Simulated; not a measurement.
# Y2Rb2S4Se2CrCu, r2SCAN: a self-consistent calculation at fixed positions

Program: an electronic-structure code (development build), plane waves with its own PAW datasets. The cell is a stack of two films. It was generated, and needn't be a real material.

## Input

Lengths are in Å, energies in eV and positions fractional. Keys for the starting density, mixing and convergence are left out.

```yaml
crystal:
  lattice:
    - [3.924484, 0.025076, 0.012691]
    - [-1.983955, -3.397243, -0.003898]
    - [0.076763, -0.017093, 23.59759]
  atoms:
    - { symbol: "Y", position: [0.169467, 0.079497, 0.233886] }
    - { symbol: "Y", position: [0.489193, 0.73334, 0.590955] }
    - { symbol: Rb, position: [0.499102, 0.732902, 0.053515] }
    - { symbol: Rb, position: [0.841833, 0.415765, 0.412299] }
    - { symbol: S, position: [0.511548, 0.74164, 0.304102] }
    - { symbol: S, position: [0.836558, 0.400063, 0.661954] }
    - { symbol: S, position: [0.835069, 0.405962, 0.16378] }
    - { symbol: S, position: [0.179832, 0.095255, 0.524161] }
    - { symbol: Se, position: [0.515081, 0.683448, 0.910735] }
    - { symbol: Cr, position: [0.852426, 0.367284, 0.962726] }
    - { symbol: Cu, position: [0.506814, 0.689151, 0.821575] }
    - { symbol: Se, position: [0.842654, 0.357267, 0.768574] }
kpoints:
  mp_grid: { grid: [5, 5, 1], shift: [0.5, 0.0, 0.5] }
magnetization:
  spin_polarized: false
scf:
  occupations: { method: fermi_dirac, width: 0.0249 }
  lower_state_search: "off"
hamiltonian:
  pseudopotentials: { kind: paw }
  xc: r2scan
basis:
  ecutwfc: 500
```

## Result

- Free energy: -38879.8046 eV per cell, -3239.9837 eV per atom (its zero depends on the PAW datasets)
- Energy extrapolated to zero smearing: -38879.7934 eV per cell
- Valence electrons: 129
- k-points at the start of the run: 13
- Spin: not polarised

Electrons near each atom are the smooth valence density's integral over a sphere (radii in Å: Y 1.40, Rb 1.40, S 1.32, Se 1.40, Cr 1.40, Cu 1.40). The spheres may overlap, only waves up to 11 Å⁻¹ are summed, and the values aren't ionic charges.

| Atom | Electrons |
|---|---|
| Y 1 | 8.74 |
| Y 2 | 8.79 |
| Rb 3 | 7.53 |
| Rb 4 | 7.46 |
| S 5 | 5.38 |
| S 6 | 5.31 |
| S 7 | 5.37 |
| S 8 | 5.40 |
| Se 9 | 15.28 |
| Cr 10 | 13.04 |
| Cu 11 | 18.63 |
| Se 12 | 14.88 |

Long-wave Fourier components of the smooth valence density, as its integral over the cell times exp(-iG·r), in electrons:

| h k l | d, Å | Re | Im |
|---|---|---|---|
| 0 0 1 | 23.597 | 21.9 | 27.3 |
| 0 0 2 | 11.799 | -7.63 | 20.8 |
| 0 0 3 | 7.866 | -11.6 | 14.9 |
| 0 0 4 | 5.899 | 6.33 | -6.34 |
| 0 0 5 | 4.719 | 20.9 | 6.59 |
| 0 0 6 | 3.933 | -13.4 | 16.8 |
| 1 -1 0 | 3.414 | -10.9 | 26.4 |
| 0 1 0 | 3.385 | -27.3 | 11.5 |
| 1 -1 1 | 3.381 | -21.4 | 7.45 |
| 1 -1 -1 | 3.376 | 17.4 | 22.8 |
| 1 0 0 | 3.376 | -18.2 | 20.7 |
| 0 0 7 | 3.371 | -16.9 | 8.97 |
| 0 1 1 | 3.351 | -22.4 | -9.66 |
| 0 1 -1 | 3.349 | -2.45 | 27.6 |

This state isn't known to be the ground state.
